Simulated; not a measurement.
# NaHg, PBE: a self-consistent calculation at fixed positions

Program: an electronic-structure code (development build), plane waves with its own PAW datasets. The cell is a known structure type with other elements put in, then strained and with its atoms displaced. It was generated, and needn't be a real material.

## Input

Lengths are in Å, energies in eV and positions fractional. Keys for the starting density, mixing and convergence are left out.

```yaml
crystal:
  lattice:
    - [3.612239, -0.003176, -0.025462]
    - [-0.003176, 3.583713, 0.044208]
    - [-0.025462, 0.044208, 3.610468]
  atoms:
    - { symbol: Na, position: [0.009362, 0.996399, 0.99619] }
    - { symbol: Hg, position: [0.503406, 0.497345, 0.490308] }
kpoints:
  mp_grid: { grid: [5, 5, 5], shift: [0.0, 0.0, 0.5] }
magnetization:
  spin_polarized: false
scf:
  occupations: { method: fermi_dirac }
  lower_state_search: "off"
hamiltonian:
  pseudopotentials: { kind: paw }
  xc: pbe
basis:
  ecutwfc: 420
```

## Result

- Free energy: -15300.3093 eV per cell, -7650.1547 eV per atom (its zero depends on the PAW datasets)
- Energy extrapolated to zero smearing: -15300.2909 eV per cell
- Valence electrons: 29
- k-points at the start of the run: 63
- Spin: not polarised

Electrons near each atom are the smooth valence density's integral over a sphere (radii in Å: Na 1.40, Hg 1.40). The spheres may overlap, only waves up to 11 Å⁻¹ are summed, and the values aren't ionic charges.

| Atom | Electrons |
|---|---|
| Na 1 | 8.36 |
| Hg 2 | 18.56 |

Long-wave Fourier components of the smooth valence density, as its integral over the cell times exp(-iG·r), in electrons:

| h k l | d, Å | Re | Im |
|---|---|---|---|
| 1 0 0 | 3.612 | -7.20 | -0.11 |
| 0 0 1 | 3.609 | -7.15 | -0.70 |
| 0 1 0 | 3.583 | -7.14 | -0.08 |
| 0 1 1 | 2.575 | 16.9 | 1.13 |
| 1 0 -1 | 2.571 | 16.9 | -1.40 |
| 1 -1 0 | 2.546 | 16.8 | -0.91 |
| 1 1 0 | 2.542 | 16.8 | -0.27 |
| 1 0 1 | 2.535 | 16.7 | 0.21 |
| 0 1 -1 | 2.512 | 16.6 | -0.47 |
| 1 -1 -1 | 2.108 | -2.84 | 0.25 |
| 1 1 1 | 2.086 | -2.75 | -0.53 |
| 1 1 -1 | 2.071 | -2.70 | 0.21 |
| 1 -1 1 | 2.054 | -2.64 | -0.50 |
| 2 0 0 | 1.806 | 11.4 | -0.85 |

This state isn't known to be the ground state.
